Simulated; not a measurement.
# Rb2F6Si, a composed functional: a self-consistent calculation at fixed positions

Program: an electronic-structure code (development build), plane waves with its own PAW datasets. The cell is a known structure type with other elements put in, at an estimated volume. It was generated, and needn't be a real material.

## Input

Lengths are in Å, energies in eV and positions fractional. Keys for the starting density, mixing and convergence are left out.

```yaml
crystal:
  lattice:
    - [5.809549, 0.0, 0.0]
    - [-2.904774, 5.031219, 0.0]
    - [0.0, 0.0, 4.781398]
  atoms:
    - { symbol: Rb, position: [0.3333, 0.6667, 0.695] }
    - { symbol: Rb, position: [0.6667, 0.3333, 0.305] }
    - { symbol: F, position: [0.144, 0.856, 0.213] }
    - { symbol: F, position: [0.144, 0.288, 0.213] }
    - { symbol: F, position: [0.712, 0.856, 0.213] }
    - { symbol: F, position: [0.856, 0.144, 0.787] }
    - { symbol: F, position: [0.288, 0.144, 0.787] }
    - { symbol: F, position: [0.856, 0.712, 0.787] }
    - { symbol: Si, position: [0.0, 0.0, 0.0] }
kpoints:
  mp_grid: { grid: [4, 4, 4], shift: [0.0, 0.0, 0.0] }
magnetization:
  spin_polarized: false
scf:
  occupations: { method: fermi_dirac }
  lower_state_search: "off"
hamiltonian:
  pseudopotentials: { kind: paw }
  xc: { exchange: r2scan, correlation: pbe }
basis:
  ecutwfc: 500
```

## Result

- Free energy: -12065.9102 eV per cell, -1340.6567 eV per atom (its zero depends on the PAW datasets)
- Energy extrapolated to zero smearing: -12065.9102 eV per cell
- Valence electrons: 64
- k-points at the start of the run: 24
- Spin: not polarised

Electrons near each atom are the smooth valence density's integral over a sphere (radii in Å: Rb 1.40, F 0.96, Si 1.40). The spheres may overlap, only waves up to 11 Å⁻¹ are summed, and the values aren't ionic charges.

| Atom | Electrons |
|---|---|
| Rb 1 | 7.47 |
| Rb 2 | 7.47 |
| F 3 | 6.80 |
| F 4 | 6.80 |
| F 5 | 6.80 |
| F 6 | 6.80 |
| F 7 | 6.80 |
| F 8 | 6.80 |
| Si 9 | 6.18 |

Long-wave Fourier components of the smooth valence density, as the integral over the cell of the density times exp(-iG·r), in electrons:

| h k l | d, Å | Re | Im |
|---|---|---|---|
| 0 1 0 | 5.031 | 8.69 | 0.00 |
| 1 0 0 | 5.031 | 8.69 | 0.00 |
| 1 -1 0 | 5.031 | 8.68 | 0.00 |
| 0 0 1 | 4.781 | 6.65 | 0.00 |
| 0 1 1 | 3.466 | 4.34 | 0.00 |
| 0 1 -1 | 3.466 | 6.63 | 0.00 |
| 1 0 1 | 3.466 | 6.63 | 0.00 |
| 1 0 -1 | 3.466 | 4.34 | 0.00 |
| 1 -1 1 | 3.466 | 4.34 | 0.00 |
| 1 -1 -1 | 3.466 | 6.63 | 0.00 |
| 1 1 0 | 2.905 | -0.22 | 0.00 |
| 1 -2 0 | 2.905 | -0.22 | 0.00 |
| 2 -1 0 | 2.905 | -0.22 | 0.00 |
| 0 2 0 | 2.516 | -16.3 | 0.00 |

This state isn't known to be the ground state.
